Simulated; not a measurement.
# Sm6Co2N2, PBE: a self-consistent calculation at fixed positions

Program: an electronic-structure code (development build), plane waves with its own PAW datasets. The cell is a known structure type with other elements put in, at an estimated volume. It was generated, and needn't be a real material.

## Input

Lengths are in Å, energies in eV and positions fractional. Keys for the starting density, mixing and convergence are left out.

```yaml
crystal:
  lattice:
    - [5.00974168, 0.0, 5.00974168]
    - [0.0, 5.00974168, 0.0]
    - [5.00974168, 0.0, -5.00974168]
  atoms:
    - { symbol: Sm, position: [0.25, 0.5, 0.75], spin: 5.0 }
    - { symbol: Sm, position: [0.75, 0.5, 0.25], spin: 5.0 }
    - { symbol: Sm, position: [0.0, 0.0, 0.5], spin: 5.0 }
    - { symbol: Sm, position: [0.5, 0.0, 0.0], spin: 5.0 }
    - { symbol: Sm, position: [0.25, 0.5, 0.25], spin: 5.0 }
    - { symbol: Sm, position: [0.75, 0.5, 0.75], spin: 5.0 }
    - { symbol: Co, position: [0.0, 0.5, 0.5], spin: 3.0 }
    - { symbol: Co, position: [0.5, 0.5, 0.0], spin: 3.0 }
    - { symbol: "N", position: [0.0, 0.0, 0.0] }
    - { symbol: "N", position: [0.5, 0.0, 0.5] }
kpoints:
  mp_grid: { grid: [3, 4, 3], shift: [0.0, 0.0, 0.0] }
magnetization:
  spin_polarized: true
scf:
  occupations: { method: gaussian, width: 0.041 }
hamiltonian:
  pseudopotentials: { kind: paw }
  xc: pbe
basis:
  ecutwfc: 420
```

## Result

- Free energy: -60480.7057 eV per cell, -6048.0706 eV per atom (its zero depends on the PAW datasets)
- Energy extrapolated to zero smearing: -60480.6850 eV per cell
- Valence electrons: 140
- k-points at the start of the run: 19 (the crystal's symmetry wasn't imposed)
- Spin: collinear
- Total spin moment of the cell: about 34.8 μB

Electrons near each atom are the smooth valence density's integral over a sphere (radii in Å: Sm 1.40, Co 1.39, N 1.02). The spheres may overlap, only waves up to 11 Å⁻¹ are summed, and the values aren't ionic charges. The spin moments are the program's own, from other spheres that don't overlap.

| Atom | Electrons | Spin moment, μB |
|---|---|---|
| Sm 1 | 13.95 | 5.53 |
| Sm 2 | 13.95 | 5.53 |
| Sm 3 | 13.95 | 5.53 |
| Sm 4 | 13.95 | 5.53 |
| Sm 5 | 13.95 | 5.53 |
| Sm 6 | 13.95 | 5.53 |
| Co 7 | 17.37 | -0.57 |
| Co 8 | 17.37 | -0.57 |
| N 9 | 4.26 | -0.43 |
| N 10 | 4.26 | -0.45 |

Long-wave Fourier components of the smooth valence density, as its integral over the cell times exp(-iG·r), in electrons:

| h k l | d, Å | Re | Im |
|---|---|---|---|
| 0 1 0 | 5.010 | -46.4 | 0.00 |
| 1 0 1 | 5.010 | -46.3 | 0.00 |
| 1 0 -1 | 5.010 | -46.3 | 0.00 |
| 0 0 2 | 3.542 | 15.4 | 0.00 |
| 1 1 1 | 3.542 | 15.3 | 0.00 |
| 1 1 -1 | 3.542 | 15.3 | 0.00 |
| 1 -1 1 | 3.542 | 15.3 | 0.00 |
| 1 -1 -1 | 3.542 | 15.3 | 0.00 |
| 2 0 0 | 3.542 | 15.4 | 0.00 |
| 0 1 2 | 2.892 | 32.4 | 0.00 |
| 0 1 -2 | 2.892 | 32.4 | 0.00 |
| 2 1 0 | 2.892 | 32.4 | 0.00 |
| 2 -1 0 | 2.892 | 32.4 | 0.00 |
| 0 2 0 | 2.505 | 71.4 | 0.00 |

This state isn't known to be the ground state. An open f shell has many self-consistent states, and a run often ends in a higher one.
